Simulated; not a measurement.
# Br, PBE: a self-consistent calculation at fixed positions

Program: an electronic-structure code (development build), plane waves with its own PAW datasets. The system is an isolated atom, molecule or cluster in a periodic box.

## Input

Lengths are in Å, energies in eV and positions fractional. Keys for the starting density, mixing and convergence are left out.

```yaml
crystal:
  lattice:
    - [8.823731, 0.0, 0.0]
    - [0.0, 9.311046, 0.0]
    - [0.0, 0.0, 5.556543]
  atoms:
    - { symbol: Br, position: [0.492614, 0.24387, 0.79617] }
kpoints:
  mp_grid: { grid: [1, 1, 1], shift: [0.0, 0.0, 0.0] }
magnetization:
  spin_polarized: false
scf:
  occupations: { method: fermi_dirac }
  lower_state_search: "off"
hamiltonian:
  pseudopotentials: { kind: paw }
  xc: pbe
basis:
  ecutwfc: 420
```

## Result

- Free energy: -2781.7601 eV per cell, -2781.7601 eV per atom (its zero depends on the PAW datasets)
- Energy extrapolated to zero smearing: -2781.6252 eV per cell
- Valence electrons: 7
- k-points at the start of the run: 1
- Spin: not polarised

Electrons near each atom are the smooth valence density's integral over a sphere (radii in Å: Br 1.40). The spheres may overlap, only waves up to 11 Å⁻¹ are summed, and the values aren't ionic charges.

| Atom | Electrons |
|---|---|
| Br 1 | 5.71 |

Long-wave Fourier components of the smooth valence density, as its integral over the cell times exp(-iG·r), in electrons:

| h k l | d, Å | Re | Im |
|---|---|---|---|
| 0 1 0 | 9.311 | 0.24 | -6.34 |
| 1 0 0 | 8.824 | -6.26 | -0.29 |
| 1 1 0 | 6.405 | -0.48 | 5.67 |
| 1 -1 0 | 6.405 | 0.04 | -5.68 |
| 0 0 1 | 5.556 | 1.53 | 5.13 |
| 0 1 1 | 4.771 | 4.70 | -1.21 |
| 0 1 -1 | 4.771 | -4.60 | -1.57 |
| 1 0 1 | 4.702 | -1.16 | -4.66 |
| 1 0 -1 | 4.702 | -1.59 | 4.53 |
| 0 2 0 | 4.655 | -4.73 | -0.36 |
| 2 0 0 | 4.412 | 4.52 | 0.42 |
| 1 1 1 | 4.197 | -4.27 | 0.89 |
| 1 1 -1 | 4.197 | 4.06 | 1.60 |
| 1 -1 1 | 4.197 | 4.19 | -1.21 |

This state isn't known to be the ground state.
